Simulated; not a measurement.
# RuNb3O12K4, PBE: a self-consistent calculation at fixed positions

Program: an electronic-structure code (development build), plane waves with its own PAW datasets. The cell is a crystal's, with a point defect. It was generated, and needn't be a real material.

## Input

Lengths are in Å, energies in eV and positions fractional. Keys for the starting density, mixing and convergence are left out.

```yaml
crystal:
  lattice:
    - [4.0620878, 4.0620878, 0.0]
    - [-4.0620878, 4.0620878, 0.0]
    - [0.0, 0.0, 8.12417559]
  atoms:
    - { symbol: Ru, position: [0.0, 0.0, 0.0], spin: 3.0 }
    - { symbol: Nb, position: [0.0, 0.0, 0.5] }
    - { symbol: Nb, position: [0.5, 0.5, 0.0] }
    - { symbol: Nb, position: [0.5, 0.5, 0.5] }
    - { symbol: O, position: [0.25, 0.75, 0.0] }
    - { symbol: O, position: [0.25, 0.75, 0.5] }
    - { symbol: O, position: [0.75, 0.25, 0.0] }
    - { symbol: O, position: [0.75, 0.25, 0.5] }
    - { symbol: O, position: [0.25, 0.25, 0.0] }
    - { symbol: O, position: [0.25, 0.25, 0.5] }
    - { symbol: O, position: [0.75, 0.75, 0.0] }
    - { symbol: O, position: [0.75, 0.75, 0.5] }
    - { symbol: O, position: [0.0, 0.0, 0.25] }
    - { symbol: O, position: [0.0, 0.0, 0.75] }
    - { symbol: O, position: [0.5, 0.5, 0.25] }
    - { symbol: O, position: [0.5, 0.5, 0.75] }
    - { symbol: K, position: [0.5, 0.0, 0.25] }
    - { symbol: K, position: [0.5, 0.0, 0.75] }
    - { symbol: K, position: [0.0, 0.5, 0.25] }
    - { symbol: K, position: [0.0, 0.5, 0.75] }
kpoints:
  mp_grid: { grid: [3, 3, 3], shift: [0.5, 0.5, 0.0] }
magnetization:
  spin_polarized: true
scf:
  occupations: { method: fermi_dirac, width: 0.0956 }
hamiltonian:
  pseudopotentials: { kind: paw }
  xc: pbe
basis:
  ecutwfc: 420
```

## Result

- Free energy: -32509.4719 eV per cell, -1625.4736 eV per atom (its zero depends on the PAW datasets)
- Energy extrapolated to zero smearing: -32509.4293 eV per cell
- Valence electrons: 163
- k-points at the start of the run: 6
- Spin: collinear
- Total spin moment of the cell: about 2.6 μB

Electrons near each atom are the smooth valence density's integral over a sphere (radii in Å: Ru 1.40, Nb 1.40, O 0.95, K 1.40). The spheres may overlap, only waves up to 11 Å⁻¹ are summed, and the values aren't ionic charges. The spin moments are the program's own, from other spheres that don't overlap.

| Atom | Electrons | Spin moment, μB |
|---|---|---|
| Ru 1 | 15.24 | 1.25 |
| Nb 2 | 11.70 | 0.00 |
| Nb 3 | 11.69 | 0.00 |
| Nb 4 | 11.70 | 0.01 |
| O 5 | 5.65 | 0.12 |
| O 6 | 5.71 | 0.01 |
| O 7 | 5.65 | 0.12 |
| O 8 | 5.71 | 0.01 |
| O 9 | 5.65 | 0.12 |
| O 10 | 5.71 | 0.01 |
| O 11 | 5.65 | 0.12 |
| O 12 | 5.71 | 0.01 |
| O 13 | 5.65 | 0.12 |
| O 14 | 5.65 | 0.12 |
| O 15 | 5.71 | 0.03 |
| O 16 | 5.71 | 0.03 |
| K 17 | 7.90 | 0.00 |
| K 18 | 7.90 | 0.00 |
| K 19 | 7.90 | 0.00 |
| K 20 | 7.90 | 0.00 |

Long-wave Fourier components of the smooth valence density, as its integral over the cell times exp(-iG·r), in electrons:

| h k l | d, Å | Re | Im |
|---|---|---|---|
| 0 0 1 | 8.124 | 3.03 | 0.00 |
| 0 1 0 | 5.745 | 3.05 | 0.00 |
| 1 0 0 | 5.745 | 3.05 | 0.00 |
| 0 1 1 | 4.691 | 3.06 | 0.00 |
| 0 1 -1 | 4.691 | 3.06 | 0.00 |
| 1 0 1 | 4.691 | 3.06 | 0.00 |
| 1 0 -1 | 4.691 | 3.06 | 0.00 |
| 1 1 0 | 4.062 | 32.6 | 0.00 |
| 1 -1 0 | 4.062 | 32.6 | 0.00 |
| 0 0 2 | 4.062 | 32.6 | 0.00 |
| 1 1 1 | 3.633 | 2.95 | 0.00 |
| 1 1 -1 | 3.633 | 2.95 | 0.00 |
| 1 -1 1 | 3.633 | 2.95 | 0.00 |
| 1 -1 -1 | 3.633 | 2.95 | 0.00 |

This state isn't known to be the ground state.
